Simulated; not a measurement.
# TeY, a composed functional: a self-consistent calculation at fixed positions

Program: an electronic-structure code (development build), plane waves with its own PAW datasets. The cell is a known structure type with other elements put in, at an estimated volume. It was generated, and needn't be a real material.

## Input

Lengths are in Å, energies in eV and positions fractional. Keys for the starting density, mixing and convergence are left out.

```yaml
crystal:
  lattice:
    - [0.0, 3.1262, 3.1262]
    - [3.1262, 0.0, 3.1262]
    - [3.1262, 3.1262, 0.0]
  atoms:
    - { symbol: Te, position: [0.5, 0.5, 0.5] }
    - { symbol: "Y", position: [0.0, 0.0, 0.0] }
kpoints:
  mp_grid: { grid: [5, 5, 5], shift: [0.0, 0.0, 0.0] }
magnetization:
  spin_polarized: false
scf:
  occupations: { method: tetrahedron }
  lower_state_search: "off"
hamiltonian:
  pseudopotentials: { kind: paw }
  xc: { exchange: b88, correlation: lda }
basis:
  ecutwfc: 420
```

## Result

- Free energy: -10969.4561 eV per cell, -5484.7281 eV per atom (its zero depends on the PAW datasets)
- Valence electrons: 27
- k-points at the start of the run: 10
- Spin: not polarised

Electrons near each atom are the smooth valence density's integral over a sphere (radii in Å: Te 1.40, Y 1.40). The spheres may overlap, only waves up to 11 Å⁻¹ are summed, and the values aren't ionic charges.

| Atom | Electrons |
|---|---|
| Te 1 | 14.33 |
| Y 2 | 8.86 |

Long-wave Fourier components of the smooth valence density, as its integral over the cell times exp(-iG·r), in electrons:

| h k l | d, Å | Re | Im |
|---|---|---|---|
| 0 0 1 | 3.610 | -4.62 | 0.00 |
| 0 1 0 | 3.610 | -4.62 | 0.00 |
| 1 0 0 | 3.610 | -4.62 | 0.00 |
| 1 1 1 | 3.610 | -4.62 | 0.00 |
| 0 1 1 | 3.126 | 15.3 | 0.00 |
| 1 0 1 | 3.126 | 15.3 | 0.00 |
| 1 1 0 | 3.126 | 15.3 | 0.00 |
| 0 1 -1 | 2.211 | 10.3 | 0.00 |
| 1 0 -1 | 2.211 | 10.3 | 0.00 |
| 1 1 2 | 2.211 | 10.3 | 0.00 |
| 1 -1 0 | 2.211 | 10.3 | 0.00 |
| 1 2 1 | 2.211 | 10.3 | 0.00 |
| 2 1 1 | 2.211 | 10.3 | 0.00 |
| 0 1 2 | 1.885 | -2.92 | 0.00 |

This state isn't known to be the ground state.
